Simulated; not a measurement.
# Sc4Se3K, PBEsol: a self-consistent calculation at fixed positions

Program: an electronic-structure code (development build), plane waves with its own PAW datasets. The cell is a known structure type with other elements put in, then strained and with its atoms displaced. It was generated, and needn't be a real material.

## Input

Lengths are in Å, energies in eV and positions fractional. Keys for the starting density, mixing and convergence are left out.

```yaml
crystal:
  lattice:
    - [2.356674, 3.990673, -0.052296]
    - [-2.209297, 3.905585, 0.003849]
    - [-0.199427, -2.706965, 12.364275]
  atoms:
    - { symbol: Sc, position: [0.133028, 0.09187, 0.27779] }
    - { symbol: Sc, position: [0.955981, 0.86165, 0.740803] }
    - { symbol: Sc, position: [0.333493, 0.302333, 0.923145] }
    - { symbol: Sc, position: [0.739996, 0.689991, 0.10999] }
    - { symbol: Se, position: [0.298614, 0.194521, 0.688264] }
    - { symbol: Se, position: [0.855562, 0.677759, 0.32543] }
    - { symbol: Se, position: [0.957846, 0.063611, 0.995219] }
    - { symbol: K, position: [0.591065, 0.436837, 0.487036] }
kpoints:
  mp_grid: { grid: [5, 5, 2], shift: [0.0, 0.5, 0.5] }
magnetization:
  spin_polarized: false
scf:
  occupations: { method: cold, width: 0.0656 }
  lower_state_search: "off"
hamiltonian:
  pseudopotentials: { kind: paw }
  xc: pbesol
basis:
  ecutwfc: 420
```

## Result

- Free energy: -26239.8844 eV per cell, -3279.9855 eV per atom (its zero depends on the PAW datasets)
- Energy extrapolated to zero smearing: -26239.8838 eV per cell
- Valence electrons: 101
- k-points at the start of the run: 25
- Spin: not polarised

Electrons near each atom are the smooth valence density's integral over a sphere (radii in Å: Sc 1.40, Se 1.40, K 1.40). The spheres may overlap, only waves up to 11 Å⁻¹ are summed, and the values aren't ionic charges.

| Atom | Electrons |
|---|---|
| Sc 1 | 9.66 |
| Sc 2 | 9.49 |
| Sc 3 | 9.53 |
| Sc 4 | 9.49 |
| Se 5 | 15.09 |
| Se 6 | 15.24 |
| Se 7 | 15.07 |
| K 8 | 7.85 |

Long-wave Fourier components of the smooth valence density, as its integral over the cell times exp(-iG·r), in electrons:

| h k l | d, Å | Re | Im |
|---|---|---|---|
| 0 0 1 | 12.345 | 9.10 | -1.37 |
| 0 0 2 | 6.172 | -7.99 | 4.33 |
| 0 0 3 | 4.115 | 33.4 | -3.52 |
| 1 0 0 | 3.980 | 19.2 | 1.97 |
| 1 0 -1 | 3.946 | -10.4 | 9.80 |
| 1 1 -1 | 3.928 | 23.0 | -1.31 |
| 0 1 0 | 3.873 | 10.5 | -6.37 |
| 1 1 0 | 3.850 | -13.9 | 1.24 |
| 0 1 -1 | 3.794 | -6.44 | -12.6 |
| 1 0 1 | 3.648 | 29.5 | -7.73 |
| 1 1 -2 | 3.645 | 31.8 | -4.08 |
| 0 1 1 | 3.604 | 30.0 | 5.02 |
| 1 0 -2 | 3.571 | -6.16 | 2.91 |
| 1 1 1 | 3.466 | -8.32 | 4.71 |

This state isn't known to be the ground state.
